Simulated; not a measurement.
# B2F4Sn4Ba2Te2, PBE: a self-consistent calculation at fixed positions

Program: an electronic-structure code (development build), plane waves with its own PAW datasets. The cell is a stack of two films. It was generated, and needn't be a real material.

## Input

Lengths are in Å, energies in eV and positions fractional. Keys for the starting density, mixing and convergence are left out.

```yaml
crystal:
  lattice:
    - [5.504875, -0.00975, -0.017213]
    - [0.251729, 4.879283, 0.001381]
    - [-0.041285, 0.005849, 13.14857]
  atoms:
    - { symbol: B, position: [0.897136, 0.182695, 0.191395] }
    - { symbol: B, position: [0.167525, 0.828412, 0.300267] }
    - { symbol: F, position: [0.061157, 0.379753, 0.442633] }
    - { symbol: F, position: [0.668136, 0.732006, 0.254326] }
    - { symbol: F, position: [0.022364, 0.679159, 0.090282] }
    - { symbol: F, position: [0.397483, 0.389983, 0.271709] }
    - { symbol: Sn, position: [0.242006, 0.981151, 0.14626] }
    - { symbol: Sn, position: [0.914255, 0.012415, 0.363777] }
    - { symbol: Sn, position: [0.788323, 0.487663, 0.121743] }
    - { symbol: Sn, position: [0.334403, 0.571485, 0.408599] }
    - { symbol: Ba, position: [0.716536, 0.131356, 0.612029] }
    - { symbol: Ba, position: [0.226326, 0.618413, 0.865385] }
    - { symbol: Te, position: [0.221452, 0.62063, 0.632257] }
    - { symbol: Te, position: [0.71724, 0.17649, 0.856347] }
kpoints:
  mp_grid: { grid: [4, 4, 2], shift: [0.0, 0.5, 0.0] }
magnetization:
  spin_polarized: false
scf:
  occupations: { method: fermi_dirac }
  lower_state_search: "off"
hamiltonian:
  pseudopotentials: { kind: paw }
  xc: pbe
basis:
  ecutwfc: 420
```

## Result

- Free energy: -53493.6519 eV per cell, -3820.9751 eV per atom (its zero depends on the PAW datasets)
- Energy extrapolated to zero smearing: -53493.5567 eV per cell
- Valence electrons: 142
- k-points at the start of the run: 16
- Spin: not polarised

Electrons near each atom are the smooth valence density's integral over a sphere (radii in Å: B 1.15, F 0.96, Sn 1.40, Ba 1.40, Te 1.40). The spheres may overlap, only waves up to 11 Å⁻¹ are summed, and the values aren't ionic charges.

| Atom | Electrons |
|---|---|
| B 1 | 3.03 |
| B 2 | 3.22 |
| F 3 | 6.80 |
| F 4 | 6.68 |
| F 5 | 6.97 |
| F 6 | 6.70 |
| Sn 7 | 12.42 |
| Sn 8 | 12.61 |
| Sn 9 | 13.37 |
| Sn 10 | 12.72 |
| Ba 11 | 7.34 |
| Ba 12 | 7.36 |
| Te 13 | 14.21 |
| Te 14 | 14.15 |

Long-wave Fourier components of the smooth valence density, as its integral over the cell times exp(-iG·r), in electrons:

| h k l | d, Å | Re | Im |
|---|---|---|---|
| 0 0 1 | 13.148 | -5.65 | -26.4 |
| 0 0 2 | 6.574 | -13.2 | -0.60 |
| 1 0 0 | 5.498 | 13.5 | -6.56 |
| 1 0 -1 | 5.084 | 2.20 | 22.9 |
| 1 0 1 | 5.061 | -2.43 | 9.03 |
| 0 1 0 | 4.880 | -13.8 | 4.82 |
| 0 1 1 | 4.576 | 14.6 | -2.40 |
| 0 1 -1 | 4.574 | -2.13 | -2.03 |
| 0 0 3 | 4.383 | -10.2 | -4.56 |
| 1 0 -2 | 4.231 | 15.9 | 0.63 |
| 1 0 2 | 4.205 | 2.65 | -9.84 |
| 0 1 2 | 3.920 | 6.31 | 5.43 |
| 0 1 -2 | 3.917 | -22.0 | -7.40 |
| 1 1 0 | 3.743 | 29.9 | 19.7 |

This state isn't known to be the ground state.
